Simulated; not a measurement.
# Li4H4Rh, a composed functional: a self-consistent calculation at fixed positions

Program: an electronic-structure code (development build), plane waves with its own PAW datasets. The cell matches entry 4344313 of the Crystallography Open Database, at 0.996 times its volume per atom.

## Input

Lengths are in Å, energies in eV and positions fractional. Keys for the starting density, mixing and convergence are left out.

```yaml
crystal:
  lattice:
    - [0.0, 0.0, 4.106763]
    - [3.164194, -3.164194, 2.053381]
    - [3.164194, 3.164194, -2.053381]
  atoms:
    - { symbol: Li, position: [0.211, 0.184, 0.606] }
    - { symbol: Li, position: [0.395, 0.394, 0.184] }
    - { symbol: Li, position: [0.789, 0.816, 0.394] }
    - { symbol: Li, position: [0.605, 0.606, 0.816] }
    - { symbol: H, position: [0.292, 0.774, 0.358] }
    - { symbol: H, position: [0.066, 0.642, 0.774] }
    - { symbol: H, position: [0.708, 0.226, 0.642] }
    - { symbol: H, position: [0.934, 0.358, 0.226] }
    - { symbol: Rh, position: [0.0, 0.0, 0.0] }
kpoints:
  mp_grid: { grid: [5, 4, 4], shift: [0.0, 0.0, 0.0] }
magnetization:
  spin_polarized: false
scf:
  occupations: { method: fermi_dirac }
  lower_state_search: "off"
hamiltonian:
  pseudopotentials: { kind: paw }
  xc: { exchange: r2scan, correlation: pbe }
basis:
  ecutwfc: 500
```

## Result

- Free energy: -7303.1141 eV per cell, -811.4571 eV per atom (its zero depends on the PAW datasets)
- Energy extrapolated to zero smearing: -7303.0921 eV per cell
- Valence electrons: 33
- k-points at the start of the run: 42
- Spin: not polarised

Electrons near each atom are the smooth valence density's integral over a sphere (radii in Å: Li 1.40, H 0.66, Rh 1.40). The spheres may overlap, only waves up to 11 Å⁻¹ are summed, and the values aren't ionic charges.

| Atom | Electrons |
|---|---|
| Li 1 | 2.84 |
| Li 2 | 2.84 |
| Li 3 | 2.84 |
| Li 4 | 2.84 |
| H 5 | 0.66 |
| H 6 | 0.66 |
| H 7 | 0.66 |
| H 8 | 0.66 |
| Rh 9 | 16.23 |

Long-wave Fourier components of the smooth valence density, as its integral over the cell times exp(-iG·r), in electrons:

| h k l | d, Å | Re | Im |
|---|---|---|---|
| 0 0 1 | 4.475 | 11.2 | 0.00 |
| 0 1 0 | 4.475 | 11.2 | 0.00 |
| 1 0 0 | 3.445 | 10.7 | 0.00 |
| 1 0 -1 | 3.445 | 10.7 | 0.00 |
| 1 1 0 | 3.445 | 10.7 | 0.00 |
| 1 1 -1 | 3.445 | 10.7 | 0.00 |
| 0 1 1 | 3.164 | 8.56 | 0.00 |
| 0 1 -1 | 3.164 | 8.56 | 0.00 |
| 1 0 1 | 2.330 | 6.55 | 0.00 |
| 1 0 -2 | 2.330 | 12.5 | 0.00 |
| 1 1 1 | 2.330 | 12.5 | 0.00 |
| 1 1 -2 | 2.330 | 6.55 | 0.00 |
| 1 2 0 | 2.330 | 6.55 | 0.00 |
| 1 2 -1 | 2.330 | 12.5 | 0.00 |

This state isn't known to be the ground state.
